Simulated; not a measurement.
# Pd3Cm, a composed functional: a self-consistent calculation at fixed positions

Program: an electronic-structure code (development build), plane waves with its own PAW datasets. The cell is a crystal's, with a point defect. It was generated, and needn't be a real material.

## Input

Lengths are in Å, energies in eV and positions fractional. Keys for the starting density, mixing and convergence are left out.

```yaml
crystal:
  lattice:
    - [4.279149, -0.001168, 0.017273]
    - [-0.001168, 4.268749, -0.010863]
    - [0.017273, -0.010863, 4.27124]
  atoms:
    - { symbol: Pd, position: [0.000469, 0.500192, 0.49343] }
    - { symbol: Pd, position: [0.511792, 0.003211, 0.517245] }
    - { symbol: Cm, position: [0.509296, 0.519707, 0.989697] }
    - { symbol: Pd, position: [0.00255, 0.003832, 0.992654] }
kpoints:
  mp_grid: { grid: [4, 4, 4], shift: [0.0, 0.0, 0.0] }
magnetization:
  spin_polarized: false
scf:
  occupations: { method: fermi_dirac }
  lower_state_search: "off"
hamiltonian:
  pseudopotentials: { kind: paw }
  xc: { exchange: { pbe: 0.6, slater: 0.4 }, correlation: vwn5 }
basis:
  ecutwfc: 420
```

## Result

- Free energy: -36956.2952 eV per cell, -9239.0738 eV per atom (its zero depends on the PAW datasets)
- Energy extrapolated to zero smearing: -36955.8831 eV per cell
- Valence electrons: 72
- k-points at the start of the run: 36
- Spin: not polarised

Electrons near each atom are the smooth valence density's integral over a sphere (radii in Å: Pd 1.40, Cm 1.40). The spheres may overlap, only waves up to 11 Å⁻¹ are summed, and the values aren't ionic charges.

| Atom | Electrons |
|---|---|
| Pd 1 | 17.21 |
| Pd 2 | 17.22 |
| Cm 3 | 15.52 |
| Pd 4 | 17.21 |

Long-wave Fourier components of the smooth valence density, as its integral over the cell times exp(-iG·r), in electrons:

| h k l | d, Å | Re | Im |
|---|---|---|---|
| 1 0 0 | 4.279 | 1.72 | 1.54 |
| 0 0 1 | 4.271 | -1.60 | 2.47 |
| 0 1 0 | 4.269 | 1.75 | 0.97 |
| 1 0 1 | 3.035 | 1.85 | -2.31 |
| 0 1 -1 | 3.027 | 2.23 | -0.54 |
| 1 -1 0 | 3.023 | -2.05 | 1.38 |
| 1 1 0 | 3.021 | -2.17 | -1.08 |
| 0 1 1 | 3.012 | 2.15 | 2.81 |
| 1 0 -1 | 3.011 | 2.10 | 1.40 |
| 1 -1 1 | 2.478 | 36.7 | 0.33 |
| 1 1 1 | 2.469 | 36.5 | -2.43 |
| 1 1 -1 | 2.464 | 36.4 | -2.98 |
| 1 -1 -1 | 2.457 | 36.5 | -0.25 |
| 2 0 0 | 2.139 | 30.5 | -2.23 |

This state isn't known to be the ground state.
